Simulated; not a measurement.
# Sn2K2N2, PBE: a self-consistent calculation at fixed positions

Program: an electronic-structure code (development build), plane waves with its own PAW datasets. The cell is a known structure type with other elements put in, then strained and with its atoms displaced. It was generated, and needn't be a real material.

## Input

Lengths are in Å, energies in eV and positions fractional. Keys for the starting density, mixing and convergence are left out.

```yaml
crystal:
  lattice:
    - [1.947025, 3.23845, -0.045853]
    - [-1.803443, 3.155553, -0.018855]
    - [-0.088291, -0.122175, 12.235731]
  atoms:
    - { symbol: Sn, position: [0.941067, 0.007355, 0.994592] }
    - { symbol: Sn, position: [0.996719, 0.979064, 0.509634] }
    - { symbol: K, position: [0.291382, 0.3578, 0.255455] }
    - { symbol: K, position: [0.650362, 0.675908, 0.732253] }
    - { symbol: "N", position: [0.627039, 0.708762, 0.095354] }
    - { symbol: "N", position: [0.343505, 0.309225, 0.604047] }
kpoints:
  mp_grid: { grid: [6, 6, 2], shift: [0.5, 0.0, 0.5] }
magnetization:
  spin_polarized: false
scf:
  occupations: { method: fermi_dirac }
  lower_state_search: "off"
hamiltonian:
  pseudopotentials: { kind: paw }
  xc: pbe
basis:
  ecutwfc: 420
```

## Result

- Free energy: -15891.0783 eV per cell, -2648.5130 eV per atom (its zero depends on the PAW datasets)
- Energy extrapolated to zero smearing: -15891.0763 eV per cell
- Valence electrons: 56
- k-points at the start of the run: 36
- Spin: not polarised

Electrons near each atom are the smooth valence density's integral over a sphere (radii in Å: Sn 1.40, K 1.40, N 1.02). The spheres may overlap, only waves up to 11 Å⁻¹ are summed, and the values aren't ionic charges.

| Atom | Electrons |
|---|---|
| Sn 1 | 12.06 |
| Sn 2 | 12.10 |
| K 3 | 7.86 |
| K 4 | 7.93 |
| N 5 | 4.52 |
| N 6 | 4.58 |

Long-wave Fourier components of the smooth valence density, as its integral over the cell times exp(-iG·r), in electrons:

| h k l | d, Å | Re | Im |
|---|---|---|---|
| 0 0 1 | 12.233 | -1.03 | 1.44 |
| 0 0 2 | 6.117 | 11.9 | -10.7 |
| 0 0 3 | 4.078 | 3.41 | 2.88 |
| 1 0 0 | 3.297 | 7.69 | 2.08 |
| 1 0 -1 | 3.201 | 5.60 | 7.98 |
| 1 1 0 | 3.194 | 7.02 | 3.46 |
| 0 1 0 | 3.171 | 9.03 | 1.42 |
| 1 0 1 | 3.166 | -6.89 | 6.41 |
| 1 1 -1 | 3.106 | -4.97 | -4.38 |
| 1 1 1 | 3.076 | 5.24 | -1.87 |
| 0 1 1 | 3.071 | -4.02 | 5.03 |
| 0 1 -1 | 3.069 | 5.43 | 2.17 |
| 0 0 4 | 3.058 | 20.0 | -3.06 |
| 1 0 -2 | 2.929 | 17.6 | -0.29 |

This state isn't known to be the ground state.
